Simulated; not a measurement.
# Pb2Ti2O6, r2SCAN: a self-consistent calculation at fixed positions

Program: an electronic-structure code (development build), plane waves with its own PAW datasets. The cell matches entry 2107530 of the Crystallography Open Database, at 0.979 times its volume per atom.

## Input

Lengths are in Å, energies in eV and positions fractional. Keys for the starting density, mixing and convergence are left out.

```yaml
crystal:
  lattice:
    - [3.93593178, 0.0, 3.93593178]
    - [0.0, 3.93593178, 0.0]
    - [3.93593178, 0.0, -3.93593178]
  atoms:
    - { symbol: Pb, position: [0.0, 0.0, 0.0] }
    - { symbol: Pb, position: [0.5, 0.0, 0.5] }
    - { symbol: Ti, position: [0.0, 0.5, 0.5] }
    - { symbol: Ti, position: [0.5, 0.5, 0.0] }
    - { symbol: O, position: [0.25, 0.5, 0.75] }
    - { symbol: O, position: [0.75, 0.5, 0.25] }
    - { symbol: O, position: [0.0, 0.0, 0.5] }
    - { symbol: O, position: [0.5, 0.0, 0.0] }
    - { symbol: O, position: [0.25, 0.5, 0.25] }
    - { symbol: O, position: [0.75, 0.5, 0.75] }
kpoints:
  mp_grid: { grid: [3, 5, 3], shift: [0.5, 0.0, 0.5] }
magnetization:
  spin_polarized: false
scf:
  occupations: { method: fermi_dirac }
hamiltonian:
  pseudopotentials: { kind: paw }
  xc: r2scan
basis:
  ecutwfc: 500
```

## Result

- Free energy: -32271.5210 eV per cell, -3227.1521 eV per atom (its zero depends on the PAW datasets)
- Energy extrapolated to zero smearing: -32271.5210 eV per cell
- Valence electrons: 88
- k-points at the start of the run: 9
- Spin: not polarised

Electrons near each atom are the smooth valence density's integral over a sphere (radii in Å: Pb 1.40, Ti 1.40, O 0.95). The spheres may overlap, only waves up to 11 Å⁻¹ are summed, and the values aren't ionic charges.

| Atom | Electrons |
|---|---|
| Pb 1 | 11.78 |
| Pb 2 | 11.78 |
| Ti 3 | 11.86 |
| Ti 4 | 11.86 |
| O 5 | 5.74 |
| O 6 | 5.74 |
| O 7 | 5.74 |
| O 8 | 5.74 |
| O 9 | 5.74 |
| O 10 | 5.74 |

Long-wave Fourier components of the smooth valence density, as its integral over the cell times exp(-iG·r), in electrons:

| h k l | d, Å | Re | Im |
|---|---|---|---|
| 0 1 0 | 3.936 | -8.70 | 0.00 |
| 1 0 1 | 3.936 | -8.70 | 0.00 |
| 1 0 -1 | 3.936 | -8.70 | 0.00 |
| 0 0 2 | 2.783 | 18.5 | 0.00 |
| 1 1 1 | 2.783 | 18.5 | 0.00 |
| 1 1 -1 | 2.783 | 18.5 | 0.00 |
| 1 -1 1 | 2.783 | 18.5 | 0.00 |
| 1 -1 -1 | 2.783 | 18.5 | 0.00 |
| 2 0 0 | 2.783 | 18.5 | 0.00 |
| 0 1 2 | 2.272 | 21.1 | 0.00 |
| 0 1 -2 | 2.272 | 21.1 | 0.00 |
| 2 1 0 | 2.272 | 21.1 | 0.00 |
| 2 -1 0 | 2.272 | 21.1 | 0.00 |
| 0 2 0 | 1.968 | 35.6 | 0.00 |

This state isn't known to be the ground state.
